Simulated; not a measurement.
# La2Tm2As2O2, r2SCAN: a self-consistent calculation at fixed positions

Program: an electronic-structure code (development build), plane waves with its own PAW datasets. The cell is a known structure type with other elements put in, then strained and with its atoms displaced. It was generated, and needn't be a real material.

## Input

Lengths are in Å, energies in eV and positions fractional. Keys for the starting density, mixing and convergence are left out.

```yaml
crystal:
  lattice:
    - [4.228387, 0.022867, -0.007558]
    - [0.022867, 4.203975, -0.075166]
    - [-0.016807, -0.167143, 10.074422]
  atoms:
    - { symbol: La, position: [0.235647, 0.216758, 0.124657] }
    - { symbol: La, position: [0.668439, 0.766811, 0.8309] }
    - { symbol: Tm, position: [0.730722, 0.237703, 0.492846] }
    - { symbol: Tm, position: [0.210104, 0.738324, 0.508102] }
    - { symbol: As, position: [0.248934, 0.188289, 0.688029] }
    - { symbol: As, position: [0.773891, 0.73156, 0.33348] }
    - { symbol: O, position: [0.75524, 0.231111, 0.990284] }
    - { symbol: O, position: [0.24523, 0.804682, 0.974713] }
kpoints:
  mp_grid: { grid: [4, 4, 2], shift: [0.5, 0.0, 0.5] }
magnetization:
  spin_polarized: false
scf:
  occupations: { method: gaussian, width: 0.0365 }
  lower_state_search: standard
hamiltonian:
  pseudopotentials: { kind: paw }
  xc: r2scan
basis:
  ecutwfc: 500
```

## Result

- Free energy: -49249.4305 eV per cell, -6156.1788 eV per atom (its zero depends on the PAW datasets)
- Energy extrapolated to zero smearing: -49249.4162 eV per cell
- Valence electrons: 110
- k-points at the start of the run: 16
- Spin: not polarised

Electrons near each atom are the smooth valence density's integral over a sphere (radii in Å: La 1.40, Tm 1.40, As 1.40, O 0.95). The spheres may overlap, only waves up to 11 Å⁻¹ are summed, and the values aren't ionic charges.

| Atom | Electrons |
|---|---|
| La 1 | 8.15 |
| La 2 | 8.14 |
| Tm 3 | 21.21 |
| Tm 4 | 21.27 |
| As 5 | 14.37 |
| As 6 | 14.41 |
| O 7 | 5.61 |
| O 8 | 5.66 |

Long-wave Fourier components of the smooth valence density, as its integral over the cell times exp(-iG·r), in electrons:

| h k l | d, Å | Re | Im |
|---|---|---|---|
| 0 0 1 | 10.070 | -33.1 | 3.97 |
| 0 0 2 | 5.035 | 30.6 | 3.30 |
| 1 0 0 | 4.228 | 2.11 | -0.41 |
| 0 1 0 | 4.202 | 7.71 | 0.67 |
| 0 1 -1 | 3.926 | -6.72 | -8.52 |
| 1 0 -1 | 3.903 | -18.8 | 0.64 |
| 1 0 1 | 3.894 | 11.0 | -7.27 |
| 0 1 1 | 3.831 | 11.5 | 1.95 |
| 0 0 3 | 3.357 | -11.1 | -4.49 |
| 0 1 -2 | 3.282 | 22.1 | 2.62 |
| 1 0 -2 | 3.243 | 29.5 | 2.30 |
| 1 0 2 | 3.233 | -24.0 | -0.47 |
| 0 1 2 | 3.173 | -22.0 | -4.65 |
| 1 1 0 | 2.997 | 12.4 | 0.79 |

This state isn't known to be the ground state.
